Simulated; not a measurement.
# Sc6RhTe2, PBE: a self-consistent calculation at fixed positions

Program: an electronic-structure code (development build), plane waves with its own PAW datasets. The cell matches entry 4344167 of the Crystallography Open Database, at 1.026 times its volume per atom.

## Input

Lengths are in Å, energies in eV and positions fractional. Keys for the starting density, mixing and convergence are left out.

```yaml
crystal:
  lattice:
    - [3.891837, 6.740855, 0.0]
    - [-3.891837, 6.740855, 0.0]
    - [0.0, 0.0, 3.870557]
  atoms:
    - { symbol: Sc, position: [0.242, 0.758, 0.0] }
    - { symbol: Sc, position: [0.758, 0.0, 0.0] }
    - { symbol: Sc, position: [0.0, 0.242, 0.0] }
    - { symbol: Sc, position: [0.6068, 0.3932, 0.5] }
    - { symbol: Sc, position: [0.3932, 0.0, 0.5] }
    - { symbol: Sc, position: [1.0, 0.6068, 0.5] }
    - { symbol: Rh, position: [0.0, 0.0, 0.5] }
    - { symbol: Te, position: [0.3333, 0.3334, 0.0] }
    - { symbol: Te, position: [0.6667, 0.6666, 0.0] }
kpoints:
  mp_grid: { grid: [3, 3, 5], shift: [0.0, 0.0, 0.0] }
magnetization:
  spin_polarized: false
scf:
  occupations: { method: fermi_dirac }
  lower_state_search: "off"
hamiltonian:
  pseudopotentials: { kind: paw }
  xc: pbe
basis:
  ecutwfc: 420
```

## Result

- Free energy: -33184.9292 eV per cell, -3687.2144 eV per atom (its zero depends on the PAW datasets)
- Energy extrapolated to zero smearing: -33184.7446 eV per cell
- Valence electrons: 115
- k-points at the start of the run: 12
- Spin: not polarised

Electrons near each atom are the smooth valence density's integral over a sphere (radii in Å: Sc 1.40, Rh 1.40, Te 1.40). The spheres may overlap, only waves up to 11 Å⁻¹ are summed, and the values aren't ionic charges.

| Atom | Electrons |
|---|---|
| Sc 1 | 9.59 |
| Sc 2 | 9.59 |
| Sc 3 | 9.59 |
| Sc 4 | 9.47 |
| Sc 5 | 9.47 |
| Sc 6 | 9.47 |
| Rh 7 | 16.34 |
| Te 8 | 14.25 |
| Te 9 | 14.25 |

Long-wave Fourier components of the smooth valence density, as its integral over the cell times exp(-iG·r), in electrons:

| h k l | d, Å | Re | Im |
|---|---|---|---|
| 0 1 0 | 6.741 | 6.54 | 0.00 |
| 1 0 0 | 6.741 | 6.56 | 0.00 |
| 1 1 0 | 6.741 | 6.56 | 0.00 |
| 1 -1 0 | 3.892 | 18.5 | -2.44 |
| 1 2 0 | 3.892 | 18.5 | -2.44 |
| 2 1 0 | 3.892 | 18.5 | 2.44 |
| 0 0 1 | 3.871 | 9.74 | 0.00 |
| 0 2 0 | 3.370 | 4.49 | 0.00 |
| 2 0 0 | 3.370 | 4.47 | 0.00 |
| 2 2 0 | 3.370 | 4.47 | 0.00 |
| 0 1 1 | 3.357 | -10.5 | 0.00 |
| 0 1 -1 | 3.357 | -10.5 | 0.00 |
| 1 0 1 | 3.357 | -10.5 | 0.00 |
| 1 0 -1 | 3.357 | -10.5 | 0.00 |

This state isn't known to be the ground state.
